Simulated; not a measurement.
# K2Sb2Sn2, a composed functional: a self-consistent calculation at fixed positions

Program: an electronic-structure code (development build), plane waves with its own PAW datasets. The cell is a crystal's, with a point defect. It was generated, and needn't be a real material.

## Input

Lengths are in Å, energies in eV and positions fractional. Keys for the starting density, mixing and convergence are left out.

```yaml
crystal:
  lattice:
    - [2.143857, 3.730477, 0.004602]
    - [-2.171879, 3.746655, -0.001183]
    - [0.017475, 0.005963, 13.049037]
  atoms:
    - { symbol: K, position: [0.322469, 0.346156, 0.704011] }
    - { symbol: Sb, position: [0.675029, 0.670128, 0.199522] }
    - { symbol: Sn, position: [0.010405, 0.98854, 0.997363] }
    - { symbol: Sn, position: [0.009824, 0.014407, 0.49816] }
    - { symbol: Sb, position: [0.348511, 0.333108, 0.391901] }
    - { symbol: K, position: [0.668513, 0.663261, 0.892226] }
kpoints:
  mp_grid: { grid: [5, 5, 2], shift: [0.0, 0.5, 0.0] }
magnetization:
  spin_polarized: false
scf:
  occupations: { method: fermi_dirac }
  lower_state_search: "off"
hamiltonian:
  pseudopotentials: { kind: paw }
  xc: { exchange: { rpw86: 0.66, b88: 0.34 }, correlation: lda }
basis:
  ecutwfc: 420
```

## Result

- Free energy: -28547.6013 eV per cell, -4757.9336 eV per atom (its zero depends on the PAW datasets)
- Energy extrapolated to zero smearing: -28547.5218 eV per cell
- Valence electrons: 76
- k-points at the start of the run: 26
- Spin: not polarised

Electrons near each atom are the smooth valence density's integral over a sphere (radii in Å: K 1.40, Sb 1.40, Sn 1.40). The spheres may overlap, only waves up to 11 Å⁻¹ are summed, and the values aren't ionic charges.

| Atom | Electrons |
|---|---|
| K 1 | 7.86 |
| Sb 2 | 12.86 |
| Sn 3 | 12.24 |
| Sn 4 | 12.32 |
| Sb 5 | 13.15 |
| K 6 | 8.06 |

Long-wave Fourier components of the smooth valence density, as its integral over the cell times exp(-iG·r), in electrons:

| h k l | d, Å | Re | Im |
|---|---|---|---|
| 0 0 1 | 13.049 | -2.48 | -9.24 |
| 0 0 2 | 6.524 | 12.1 | 9.00 |
| 0 0 3 | 4.350 | -2.06 | -1.59 |
| 0 1 0 | 3.750 | 2.68 | -0.01 |
| 1 1 0 | 3.739 | 3.26 | -0.42 |
| 1 0 0 | 3.726 | 3.05 | -0.71 |
| 0 1 -1 | 3.606 | -3.35 | 13.5 |
| 0 1 1 | 3.602 | 5.33 | 19.4 |
| 1 1 1 | 3.595 | -3.67 | -9.97 |
| 1 1 -1 | 3.593 | 3.97 | -17.4 |
| 1 0 1 | 3.585 | 6.79 | 18.7 |
| 1 0 -1 | 3.580 | -3.55 | 10.6 |
| 0 0 4 | 3.262 | 8.68 | 21.1 |
| 0 1 -2 | 3.254 | 16.0 | -1.33 |

This state isn't known to be the ground state.
